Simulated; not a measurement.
# Ni5Dy, PBE: a self-consistent calculation at fixed positions

Program: an electronic-structure code (development build), plane waves with its own PAW datasets. The cell matches entry 2310274 of the Crystallography Open Database, at 0.967 times its volume per atom.

## Input

Lengths are in Å, energies in eV and positions fractional. Keys for the starting density, mixing and convergence are left out.

```yaml
crystal:
  lattice:
    - [4.82152365, 0.0, 0.0]
    - [-2.41076183, 4.17555855, 0.0]
    - [0.0, 0.0, 3.9232978]
  atoms:
    - { symbol: Ni, position: [0.3333, 0.6667, 0.0], spin: 2.0 }
    - { symbol: Ni, position: [0.6666, 0.3333, 0.0], spin: -2.0 }
    - { symbol: Dy, position: [0.0, 0.0, 0.0], spin: 5.0 }
    - { symbol: Ni, position: [0.5, 0.0, 0.5], spin: -2.0 }
    - { symbol: Ni, position: [0.5, 0.5, 0.5], spin: 2.0 }
    - { symbol: Ni, position: [0.0, 0.5, 0.5], spin: -2.0 }
kpoints:
  mp_grid: { grid: [4, 4, 5], shift: [0.0, 0.0, 0.5] }
magnetization:
  spin_polarized: true
scf:
  occupations: { method: fermi_dirac }
hamiltonian:
  pseudopotentials: { kind: paw }
  xc: pbe
basis:
  ecutwfc: 420
```

## Result

- Free energy: -39805.8031 eV per cell, -6634.3005 eV per atom (its zero depends on the PAW datasets)
- Energy extrapolated to zero smearing: -39805.6188 eV per cell
- Valence electrons: 110
- k-points at the start of the run: 42 (the crystal's symmetry wasn't imposed)
- Spin: collinear
- Total spin moment of the cell: about 6.3 μB

Electrons near each atom are the smooth valence density's integral over a sphere (radii in Å: Ni 1.38, Dy 1.40). The spheres may overlap, only waves up to 11 Å⁻¹ are summed, and the values aren't ionic charges. The spin moments are the program's own, from other spheres that don't overlap.

| Atom | Electrons | Spin moment, μB |
|---|---|---|
| Ni 1 | 17.97 | 0.33 |
| Ni 2 | 17.97 | 0.33 |
| Dy 3 | 17.96 | 4.77 |
| Ni 4 | 17.99 | 0.34 |
| Ni 5 | 17.99 | 0.34 |
| Ni 6 | 17.99 | 0.34 |

Long-wave Fourier components of the smooth valence density, as its integral over the cell times exp(-iG·r), in electrons:

| h k l | d, Å | Re | Im |
|---|---|---|---|
| 1 -1 0 | 4.176 | -15.6 | 0.00 |
| 1 0 0 | 4.176 | -15.6 | 0.00 |
| 0 1 0 | 4.176 | -15.6 | 0.00 |
| 0 0 1 | 3.923 | -0.28 | 0.00 |
| 1 -1 1 | 2.859 | 12.1 | 0.00 |
| 1 -1 -1 | 2.859 | 12.1 | 0.00 |
| 1 0 1 | 2.859 | 12.1 | 0.00 |
| 1 0 -1 | 2.859 | 12.1 | 0.00 |
| 0 1 1 | 2.859 | 12.1 | 0.00 |
| 0 1 -1 | 2.859 | 12.1 | 0.00 |
| 2 -1 0 | 2.411 | 22.4 | 0.02 |
| 1 -2 0 | 2.411 | 22.4 | 0.01 |
| 1 1 0 | 2.411 | 22.4 | 0.01 |
| 2 -2 0 | 2.088 | 30.6 | -0.01 |

This state isn't known to be the ground state. An open f shell has many self-consistent states, and a run often ends in a higher one.
